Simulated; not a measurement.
# CuC2N2S2, a composed functional +U: a self-consistent calculation at fixed positions

Program: an electronic-structure code (development build), plane waves with its own PAW datasets. The cell is a slab in vacuum. It was generated, and needn't be a real material.

## Input

Lengths are in Å, energies in eV and positions fractional. Keys for the starting density, mixing and convergence are left out.

```yaml
crystal:
  lattice:
    - [6.0462, 0.0, 0.0]
    - [0.35447, 3.903945, 0.0]
    - [0.0, 0.0, 20.82102113]
  atoms:
    - { symbol: Cu, position: [0.090611, 0.359198, 0.59175874], spin: 1.0 }
    - { symbol: C, position: [0.847385, 0.369196, 0.47902867] }
    - { symbol: C, position: [0.255763, 0.94473, 0.46669913] }
    - { symbol: "N", position: [0.192909, 0.903168, 0.41304705] }
    - { symbol: "N", position: [0.971572, 0.372864, 0.52623828] }
    - { symbol: S, position: [0.747856, 0.376341, 0.40824127] }
    - { symbol: S, position: [0.3752, 0.942005, 0.53228619] }
kpoints:
  mp_grid: { grid: [3, 5, 1], shift: [0.0, 0.0, 0.0] }
magnetization:
  spin_polarized: true
scf:
  occupations: { method: fermi_dirac }
  lower_state_search: "off"
hamiltonian:
  pseudopotentials: { kind: paw }
  xc:
    exchange: { pbe: { weight: 1.0, kappa: 0.698, mu: 0.2115 } }
    correlation: { lda: 1.0 }
  hubbard: { projectors: atomic, sites: [{ species: Cu, l: d, u_eff: 5.19 }] }
efield:
  axis: 3
  dipole_correction: true
basis:
  ecutwfc: 420
```

## Result

- Free energy: -9768.9044 eV per cell, -1395.5578 eV per atom (its zero depends on the PAW datasets)
- Energy extrapolated to zero smearing: -9768.8172 eV per cell
- Valence electrons: 49
- k-points at the start of the run: 8
- Spin: collinear, with every site's spin moment under 0.01 μB

Electrons near each atom are the smooth valence density's integral over a sphere (radii in Å: Cu 1.40, C 1.06, N 1.02, S 1.32). The spheres may overlap, only waves up to 11 Å⁻¹ are summed, and the values aren't ionic charges.

| Atom | Electrons |
|---|---|
| Cu 1 | 19.29 |
| C 2 | 4.68 |
| C 3 | 4.95 |
| N 4 | 5.14 |
| N 5 | 5.65 |
| S 6 | 5.55 |
| S 7 | 5.78 |

Eigenvalues of the Hubbard occupation matrices (spin up; spin down):

- Cu 1 3d: 0.96 0.98 0.98 1.00 1.00; 0.96 0.98 0.98 1.00 1.00

Long-wave Fourier components of the smooth valence density, as the integral over the cell of the density times exp(-iG·r), in electrons:

| h k l | d, Å | Re | Im |
|---|---|---|---|
| 0 0 1 | 20.821 | -43.5 | 5.06 |
| 0 0 2 | 10.411 | 28.9 | -8.64 |
| 0 0 3 | 6.940 | -10.5 | 9.71 |
| 1 0 0 | 6.021 | 19.2 | -12.2 |
| 1 0 1 | 5.784 | -10.9 | 17.6 |
| 1 0 -1 | 5.784 | -22.1 | 3.65 |
| 1 0 2 | 5.212 | 0.30 | -17.9 |
| 1 0 -2 | 5.212 | 18.5 | 5.12 |
| 0 0 4 | 5.205 | -5.50 | -7.91 |
| 1 0 3 | 4.548 | 8.98 | 12.9 |
| 1 0 -3 | 4.548 | -9.85 | -11.3 |
| 0 0 5 | 4.164 | 14.8 | 3.83 |
| 1 0 4 | 3.938 | -14.0 | -4.39 |
| 1 0 -4 | 3.938 | -0.56 | 13.2 |

This state isn't known to be the ground state.
